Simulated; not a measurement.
# Fe2H2Nd, PBE +U: a self-consistent calculation at fixed positions

Program: an electronic-structure code (development build), plane waves with its own PAW datasets. The cell is a known structure type with other elements put in, at an estimated volume. It was generated, and needn't be a real material.

## Input

Lengths are in Å, energies in eV and positions fractional. Keys for the starting density, mixing and convergence are left out.

```yaml
crystal:
  lattice:
    - [3.8757579, 0.0, 0.0]
    - [-1.93787895, 3.3565071, 0.0]
    - [0.0, 0.0, 3.95687861]
  atoms:
    - { symbol: Fe, position: [0.3333, 0.6667, 0.5], spin: 4.0 }
    - { symbol: Fe, position: [0.6666, 0.3333, 0.5], spin: -4.0 }
    - { symbol: H, position: [0.6667, 0.3333, 0.0] }
    - { symbol: H, position: [0.3334, 0.6667, 0.0] }
    - { symbol: Nd, position: [0.0, 0.0, 0.0], spin: 3.0 }
kpoints:
  mp_grid: { grid: [5, 5, 5], shift: [0.0, 0.0, 0.5] }
magnetization:
  spin_polarized: true
scf:
  occupations: { method: fermi_dirac }
hamiltonian:
  pseudopotentials: { kind: paw }
  xc: pbe
  hubbard:
    projectors: all-electron-ortho-atomic
    sites:
      - { species: Fe, l: d, u_eff: 6.37 }
      - { species: Nd, l: f, u_eff: 4.96 }
basis:
  ecutwfc: 420
```

## Result

- Free energy: -16315.5152 eV per cell, -3263.1030 eV per atom (its zero depends on the PAW datasets)
- Energy extrapolated to zero smearing: -16315.4880 eV per cell
- Valence electrons: 48
- k-points at the start of the run: 63 (the crystal's symmetry wasn't imposed)
- Spin: collinear
- Total spin moment of the cell: about 3.1 μB

Electrons near each atom are the smooth valence density's integral over a sphere (radii in Å: Fe 1.40, H 0.66, Nd 1.40). The spheres may overlap, only waves up to 11 Å⁻¹ are summed, and the values aren't ionic charges. The spin moments are the program's own, from other spheres that don't overlap.

| Atom | Electrons | Spin moment, μB |
|---|---|---|
| Fe 1 | 16.09 | 2.35 |
| Fe 2 | 16.09 | -2.35 |
| H 3 | 0.71 | 0.00 |
| H 4 | 0.71 | -0.01 |
| Nd 5 | 11.77 | 2.84 |

Long-wave Fourier components of the smooth valence density, as its integral over the cell times exp(-iG·r), in electrons:

| h k l | d, Å | Re | Im |
|---|---|---|---|
| 0 0 1 | 3.957 | -15.7 | 0.00 |
| 0 1 0 | 3.357 | -5.42 | 0.00 |
| 1 0 0 | 3.357 | -5.43 | -0.01 |
| 1 -1 0 | 3.357 | -5.43 | 0.00 |
| 0 1 1 | 2.560 | 14.9 | 0.00 |
| 0 1 -1 | 2.560 | 14.9 | 0.00 |
| 1 0 1 | 2.560 | 14.9 | 0.00 |
| 1 0 -1 | 2.560 | 14.9 | 0.00 |
| 1 -1 1 | 2.560 | 14.9 | 0.00 |
| 1 -1 -1 | 2.560 | 14.9 | 0.00 |
| 0 0 2 | 1.978 | 20.7 | 0.00 |
| 1 1 0 | 1.938 | 20.1 | 0.00 |
| 1 -2 0 | 1.938 | 20.1 | 0.00 |
| 2 -1 0 | 1.938 | 20.1 | 0.01 |

This state isn't known to be the ground state. An open f shell has many self-consistent states, and a run often ends in a higher one.
